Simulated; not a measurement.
# Ca2ClF2, r2SCAN: a self-consistent calculation at fixed positions

Program: an electronic-structure code (development build), plane waves with its own PAW datasets. The cell is a crystal's, with a point defect. It was generated, and needn't be a real material.

## Input

Lengths are in Å, energies in eV and positions fractional. Keys for the starting density, mixing and convergence are left out.

```yaml
crystal:
  lattice:
    - [3.867591, 0.000725, 0.011998]
    - [0.000725, 3.849786, -0.052086]
    - [0.021007, -0.091197, 6.572457]
  atoms:
    - { symbol: Ca, position: [0.273843, 0.223958, 0.199474] }
    - { symbol: Ca, position: [0.675464, 0.720337, 0.820954] }
    - { symbol: Cl, position: [0.748474, 0.712339, 0.357379] }
    - { symbol: F, position: [0.762436, 0.223382, 0.000379] }
    - { symbol: F, position: [0.278326, 0.835998, 0.984299] }
kpoints:
  mp_grid: { grid: [5, 5, 3], shift: [0.5, 0.0, 0.0] }
magnetization:
  spin_polarized: false
scf:
  occupations: { method: fermi_dirac, width: 0.1035 }
  lower_state_search: "off"
hamiltonian:
  pseudopotentials: { kind: paw }
  xc: r2scan
basis:
  ecutwfc: 500
```

## Result

- Free energy: -6355.6234 eV per cell, -1271.1247 eV per atom (its zero depends on the PAW datasets)
- Energy extrapolated to zero smearing: -6355.5891 eV per cell
- Valence electrons: 41
- k-points at the start of the run: 38
- Spin: not polarised

Electrons near each atom are the smooth valence density's integral over a sphere (radii in Å: Ca 1.40, Cl 1.28, F 0.96). The spheres may overlap, only waves up to 11 Å⁻¹ are summed, and the values aren't ionic charges.

| Atom | Electrons |
|---|---|
| Ca 1 | 8.58 |
| Ca 2 | 8.74 |
| Cl 3 | 6.28 |
| F 4 | 6.79 |
| F 5 | 6.85 |

Long-wave Fourier components of the smooth valence density, as its integral over the cell times exp(-iG·r), in electrons:

| h k l | d, Å | Re | Im |
|---|---|---|---|
| 0 0 1 | 6.571 | 15.8 | -4.44 |
| 1 0 0 | 3.868 | -4.69 | 4.08 |
| 0 1 0 | 3.849 | 2.94 | 3.64 |
| 0 1 -1 | 3.361 | 12.9 | -1.60 |
| 1 0 1 | 3.342 | -8.82 | -3.57 |
| 1 0 -1 | 3.324 | 4.74 | -0.23 |
| 0 0 2 | 3.285 | 1.94 | 5.99 |
| 0 1 1 | 3.282 | -4.02 | -3.35 |
| 1 1 0 | 2.729 | -3.09 | -7.00 |
| 1 -1 0 | 2.727 | 2.88 | -1.43 |
| 1 -1 1 | 2.541 | -10.6 | -2.70 |
| 1 1 -1 | 2.534 | 4.74 | -7.21 |
| 0 1 -2 | 2.533 | 13.4 | 0.85 |
| 1 0 2 | 2.512 | -6.30 | -0.78 |

This state isn't known to be the ground state.
